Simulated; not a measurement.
# H8Ru2Pb4, a composed functional: a self-consistent calculation at fixed positions

Program: an electronic-structure code (development build), plane waves with its own PAW datasets. The cell is a known structure type with other elements put in, at an estimated volume. It was generated, and needn't be a real material.

## Input

Lengths are in Å, energies in eV and positions fractional. Keys for the starting density, mixing and convergence are left out.

```yaml
crystal:
  lattice:
    - [3.94238515, 4.73357741, 0.0]
    - [3.94238515, -4.73357741, 0.0]
    - [0.0, 0.0, -5.42919286]
  atoms:
    - { symbol: H, position: [0.277, 0.723, 0.515] }
    - { symbol: H, position: [0.723, 0.277, 0.015] }
    - { symbol: H, position: [0.723, 0.277, 0.485] }
    - { symbol: H, position: [0.277, 0.723, 0.985] }
    - { symbol: Ru, position: [0.135, 0.865, 0.75] }
    - { symbol: Ru, position: [0.865, 0.135, 0.25] }
    - { symbol: H, position: [0.8779, 0.6541, 0.75] }
    - { symbol: H, position: [0.1221, 0.3459, 0.25] }
    - { symbol: H, position: [0.6541, 0.8779, 0.25] }
    - { symbol: H, position: [0.3459, 0.1221, 0.75] }
    - { symbol: Pb, position: [0.649, 0.931, 0.75] }
    - { symbol: Pb, position: [0.351, 0.069, 0.25] }
    - { symbol: Pb, position: [0.931, 0.649, 0.25] }
    - { symbol: Pb, position: [0.069, 0.351, 0.75] }
kpoints:
  mp_grid: { grid: [3, 3, 4], shift: [0.0, 0.0, 0.5] }
magnetization:
  spin_polarized: false
scf:
  occupations: { method: fermi_dirac }
  lower_state_search: "off"
hamiltonian:
  pseudopotentials: { kind: paw }
  xc:
    exchange: { pbe: { weight: 1.0, kappa: 0.747, mu: 0.1562 } }
    correlation: lyp
basis:
  ecutwfc: 420
```

## Result

- Free energy: -58900.3567 eV per cell, -4207.1683 eV per atom (its zero depends on the PAW datasets)
- Energy extrapolated to zero smearing: -58900.2837 eV per cell
- Valence electrons: 96
- k-points at the start of the run: 8
- Spin: not polarised

Electrons near each atom are the smooth valence density's integral over a sphere (radii in Å: H 0.66, Ru 1.40, Pb 1.40). The spheres may overlap, only waves up to 11 Å⁻¹ are summed, and the values aren't ionic charges.

| Atom | Electrons |
|---|---|
| H 1 | 0.60 |
| H 2 | 0.60 |
| H 3 | 0.60 |
| H 4 | 0.60 |
| Ru 5 | 15.10 |
| Ru 6 | 15.10 |
| H 7 | 0.63 |
| H 8 | 0.63 |
| H 9 | 0.63 |
| H 10 | 0.63 |
| Pb 11 | 11.97 |
| Pb 12 | 11.97 |
| Pb 13 | 11.97 |
| Pb 14 | 11.97 |

Long-wave Fourier components of the smooth valence density, as its integral over the cell times exp(-iG·r), in electrons:

| h k l | d, Å | Re | Im |
|---|---|---|---|
| 0 1 0 | 6.059 | 25.6 | 0.00 |
| 1 0 0 | 6.059 | 25.6 | 0.00 |
| 1 -1 0 | 4.734 | -14.3 | 0.00 |
| 0 1 1 | 4.043 | -11.2 | 0.00 |
| 0 1 -1 | 4.043 | 11.2 | 0.00 |
| 1 0 1 | 4.043 | 11.2 | 0.00 |
| 1 0 -1 | 4.043 | -11.2 | 0.00 |
| 1 1 0 | 3.942 | -9.32 | 0.00 |
| 1 -1 1 | 3.568 | -9.37 | 0.00 |
| 1 -1 -1 | 3.568 | 9.37 | 0.00 |
| 0 2 0 | 3.029 | -0.26 | 0.00 |
| 2 0 0 | 3.029 | -0.26 | 0.00 |
| 1 -2 0 | 2.930 | -20.9 | 0.00 |
| 2 -1 0 | 2.930 | -20.9 | 0.00 |

This state isn't known to be the ground state.
